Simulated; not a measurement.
# Os10Pd4, r2SCAN: a self-consistent calculation at fixed positions

Program: an electronic-structure code (development build), plane waves with its own PAW datasets. The cell is a known structure type with other elements put in, then strained and with its atoms displaced. It was generated, and needn't be a real material.

## Input

Lengths are in Å, energies in eV and positions fractional. Keys for the starting density, mixing and convergence are left out.

```yaml
crystal:
  lattice:
    - [0.135027, 5.299047, 0.097621]
    - [6.088595, -2.488477, -0.033579]
    - [3.493289, 2.641809, -5.11224]
  atoms:
    - { symbol: Os, position: [0.285525, 0.791995, 0.737882] }
    - { symbol: Os, position: [0.207079, 0.20497, 0.268648] }
    - { symbol: Pd, position: [0.793099, 0.189858, 0.61302] }
    - { symbol: Pd, position: [0.213322, 0.810869, 0.392327] }
    - { symbol: Pd, position: [0.727418, 0.604555, 0.142454] }
    - { symbol: Pd, position: [0.258381, 0.406721, 0.8359] }
    - { symbol: Os, position: [0.79976, 0.821041, 0.725103] }
    - { symbol: Os, position: [0.699739, 0.173207, 0.258981] }
    - { symbol: Os, position: [0.230663, 0.573545, 0.146998] }
    - { symbol: Os, position: [0.790377, 0.422557, 0.84968] }
    - { symbol: Os, position: [0.782656, 0.01683, 0.985148] }
    - { symbol: Os, position: [0.300876, 0.203925, 0.596704] }
    - { symbol: Os, position: [0.715057, 0.797898, 0.393307] }
    - { symbol: Os, position: [0.231918, 0.99881, 0.986868] }
kpoints:
  mp_grid: { grid: [5, 4, 4], shift: [0.5, 0.5, 0.5] }
magnetization:
  spin_polarized: false
scf:
  occupations: { method: fermi_dirac }
  lower_state_search: "off"
hamiltonian:
  pseudopotentials: { kind: paw }
  xc: r2scan
basis:
  ecutwfc: 500
```

## Result

- Free energy: -141898.4283 eV per cell, -10135.6020 eV per atom (its zero depends on the PAW datasets)
- Energy extrapolated to zero smearing: -141898.2885 eV per cell
- Valence electrons: 232
- k-points at the start of the run: 40
- Spin: not polarised

Electrons near each atom are the smooth valence density's integral over a sphere (radii in Å: Os 1.40, Pd 1.40). The spheres may overlap, only waves up to 11 Å⁻¹ are summed, and the values aren't ionic charges.

| Atom | Electrons |
|---|---|
| Os 1 | 16.08 |
| Os 2 | 16.13 |
| Pd 3 | 18.61 |
| Pd 4 | 18.48 |
| Pd 5 | 18.53 |
| Pd 6 | 18.67 |
| Os 7 | 16.12 |
| Os 8 | 16.08 |
| Os 9 | 15.76 |
| Os 10 | 15.76 |
| Os 11 | 16.39 |
| Os 12 | 16.01 |
| Os 13 | 15.94 |
| Os 14 | 16.10 |

Long-wave Fourier components of the smooth valence density, as its integral over the cell times exp(-iG·r), in electrons:

| h k l | d, Å | Re | Im |
|---|---|---|---|
| 0 1 1 | 5.436 | -9.76 | -0.41 |
| 0 0 1 | 5.167 | 9.15 | 3.29 |
| 0 1 0 | 5.130 | 15.5 | -0.46 |
| 1 0 1 | 4.811 | 4.83 | 5.66 |
| 1 -1 0 | 4.705 | 3.91 | 5.36 |
| 1 0 0 | 4.039 | 6.58 | -0.83 |
| 1 -1 1 | 3.816 | -0.55 | -1.89 |
| 1 1 1 | 3.267 | -5.67 | 0.28 |
| 1 -1 -1 | 3.218 | 10.1 | 3.30 |
| 1 0 2 | 3.162 | 14.0 | 4.06 |
| 0 1 2 | 3.092 | 9.40 | 4.13 |
| 1 -2 0 | 3.086 | -11.6 | -1.81 |
| 0 2 1 | 3.068 | 19.3 | -1.67 |
| 1 1 2 | 3.030 | 7.08 | -6.73 |

This state isn't known to be the ground state.
